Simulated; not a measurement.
# CaF6PdCu, PBE +U: a self-consistent calculation at fixed positions

Program: an electronic-structure code (development build), plane waves with its own PAW datasets. The cell is a crystal's, with a point defect. It was generated, and needn't be a real material.

## Input

Lengths are in Å, energies in eV and positions fractional. Keys for the starting density, mixing and convergence are left out.

```yaml
crystal:
  lattice:
    - [2.835159, 4.742761, 0.001326]
    - [-2.819966, 4.73399, 0.012782]
    - [-2.835766, 1.582702, 5.195664]
  atoms:
    - { symbol: Ca, position: [0.501349, 0.006076, 0.495221] }
    - { symbol: F, position: [0.248866, 0.839008, 0.788967] }
    - { symbol: F, position: [0.89605, 0.479586, 0.790771] }
    - { symbol: F, position: [0.630353, 0.115305, 0.792797] }
    - { symbol: F, position: [0.746339, 0.168286, 0.211544] }
    - { symbol: F, position: [0.070433, 0.550602, 0.206343] }
    - { symbol: F, position: [0.358857, 0.896235, 0.201159] }
    - { symbol: Pd, position: [0.033442, 0.970653, 0.019743] }
    - { symbol: Cu, position: [0.736883, 0.507554, 0.186654] }
kpoints:
  mp_grid: { grid: [4, 5, 4], shift: [0.0, 0.5, 0.0] }
magnetization:
  spin_polarized: true
scf:
  occupations: { method: fermi_dirac }
hamiltonian:
  pseudopotentials: { kind: paw }
  xc: pbe
  hubbard:
    projectors: all-electron-ortho-atomic
    sites:
      - { species: Cu, l: d, u_eff: 6.71 }
      - { species: Pd, l: d, u_eff: 2.43 }
basis:
  ecutwfc: 420
```

## Result

- Free energy: -20263.8876 eV per cell, -2251.5431 eV per atom (its zero depends on the PAW datasets)
- Energy extrapolated to zero smearing: -20263.8763 eV per cell
- Valence electrons: 89
- k-points at the start of the run: 42
- Spin: collinear
- Total spin moment of the cell: about 1.0 μB

Electrons near each atom are the smooth valence density's integral over a sphere (radii in Å: Ca 1.40, F 0.96, Pd 1.40, Cu 1.40). The spheres may overlap, only waves up to 11 Å⁻¹ are summed, and the values aren't ionic charges. The spin moments are the program's own, from other spheres that don't overlap.

| Atom | Electrons | Spin moment, μB |
|---|---|---|
| Ca 1 | 8.37 | 0.00 |
| F 2 | 6.67 | 0.12 |
| F 3 | 6.64 | 0.05 |
| F 4 | 6.62 | -0.01 |
| F 5 | 6.76 | 0.06 |
| F 6 | 6.73 | 0.06 |
| F 7 | 6.74 | 0.00 |
| Pd 8 | 17.43 | 0.57 |
| Cu 9 | 18.81 | 0.00 |

Long-wave Fourier components of the smooth valence density, as its integral over the cell times exp(-iG·r), in electrons:

| h k l | d, Å | Re | Im |
|---|---|---|---|
| 0 0 1 | 5.188 | 24.2 | -17.5 |
| 1 0 0 | 4.639 | 7.82 | 14.6 |
| 0 1 1 | 4.636 | 2.25 | 16.7 |
| 1 1 0 | 4.529 | 9.07 | -16.8 |
| 1 0 -1 | 4.128 | 8.59 | 4.35 |
| 0 1 0 | 4.106 | 7.91 | 3.63 |
| 1 1 1 | 4.052 | 8.43 | -9.12 |
| 0 1 2 | 3.042 | 25.6 | 8.79 |
| 1 0 1 | 3.035 | 27.1 | 2.34 |
| 1 1 -1 | 3.002 | 28.2 | -4.65 |
| 1 -1 -1 | 2.828 | 15.1 | -8.14 |
| 2 1 0 | 2.761 | 14.0 | -1.73 |
| 1 2 1 | 2.754 | 13.5 | 6.11 |
| 1 0 -2 | 2.624 | -3.54 | -10.2 |

This state isn't known to be the ground state.
